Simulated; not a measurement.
# B3Cu9Li3, PBE: a self-consistent calculation at fixed positions

Program: an electronic-structure code (development build), plane waves with its own PAW datasets. The cell is a known structure type with other elements put in, then strained and with its atoms displaced. It was generated, and needn't be a real material.

## Input

Lengths are in Å, energies in eV and positions fractional. Keys for the starting density, mixing and convergence are left out.

```yaml
crystal:
  lattice:
    - [4.367361, 7.662639, 0.029924]
    - [-4.573535, 7.781674, 0.018992]
    - [0.003276, 0.008464, 2.75379]
  atoms:
    - { symbol: B, position: [0.987902, 0.013154, 0.485729] }
    - { symbol: B, position: [0.318404, 0.348677, 0.063256] }
    - { symbol: B, position: [0.663057, 0.675752, 0.925626] }
    - { symbol: Cu, position: [0.531428, 0.289048, 0.499218] }
    - { symbol: Cu, position: [0.298977, 0.162439, 0.482194] }
    - { symbol: Cu, position: [0.154945, 0.495833, 0.57091] }
    - { symbol: Cu, position: [0.833317, 0.679146, 0.456894] }
    - { symbol: Cu, position: [0.509503, 0.824502, 0.501323] }
    - { symbol: Cu, position: [0.704067, 0.458754, 0.456559] }
    - { symbol: Li, position: [0.342355, 0.669369, 0.949791] }
    - { symbol: Li, position: [0.687003, 0.969935, 0.950111] }
    - { symbol: Li, position: [0.998543, 0.351336, 0.978461] }
    - { symbol: Cu, position: [0.807747, 0.188146, 0.019801] }
    - { symbol: Cu, position: [0.163395, 0.97454, 0.00286] }
    - { symbol: Cu, position: [0.972725, 0.848019, 0.006217] }
kpoints:
  mp_grid: { grid: [3, 3, 6], shift: [0.0, 0.0, 0.5] }
magnetization:
  spin_polarized: false
scf:
  occupations: { method: fermi_dirac }
  lower_state_search: "off"
hamiltonian:
  pseudopotentials: { kind: paw }
  xc: pbe
basis:
  ecutwfc: 420
```

## Result

- Free energy: -60705.2062 eV per cell, -4047.0137 eV per atom (its zero depends on the PAW datasets)
- Energy extrapolated to zero smearing: -60705.1289 eV per cell
- Valence electrons: 189
- k-points at the start of the run: 27
- Spin: not polarised

Electrons near each atom are the smooth valence density's integral over a sphere (radii in Å: B 1.15, Cu 1.40, Li 1.40). The spheres may overlap, only waves up to 11 Å⁻¹ are summed, and the values aren't ionic charges.

| Atom | Electrons |
|---|---|
| B 1 | 2.99 |
| B 2 | 2.86 |
| B 3 | 3.11 |
| Cu 4 | 18.64 |
| Cu 5 | 18.51 |
| Cu 6 | 18.87 |
| Cu 7 | 18.86 |
| Cu 8 | 18.95 |
| Cu 9 | 18.58 |
| Li 10 | 2.60 |
| Li 11 | 2.92 |
| Li 12 | 2.78 |
| Cu 13 | 18.87 |
| Cu 14 | 18.86 |
| Cu 15 | 18.78 |

Long-wave Fourier components of the smooth valence density, as its integral over the cell times exp(-iG·r), in electrons:

| h k l | d, Å | Re | Im |
|---|---|---|---|
| 0 1 0 | 7.827 | 4.70 | -4.07 |
| 1 1 0 | 7.720 | -0.99 | -0.05 |
| 1 0 0 | 7.648 | 6.77 | 10.3 |
| 1 2 0 | 4.513 | 28.5 | -36.5 |
| 1 -1 0 | 4.469 | 15.3 | -39.2 |
| 2 1 0 | 4.410 | 14.8 | 42.1 |
| 0 2 0 | 3.913 | -12.3 | 12.5 |
| 2 2 0 | 3.860 | 3.54 | -0.88 |
| 2 0 0 | 3.824 | -14.5 | -6.27 |
| 1 3 0 | 2.961 | 6.59 | 4.49 |
| 2 3 0 | 2.943 | 6.72 | 10.7 |
| 1 -2 0 | 2.940 | 22.6 | -17.2 |
| 2 -1 0 | 2.911 | 17.0 | -11.8 |
| 3 2 0 | 2.895 | 5.04 | -16.9 |

This state isn't known to be the ground state.
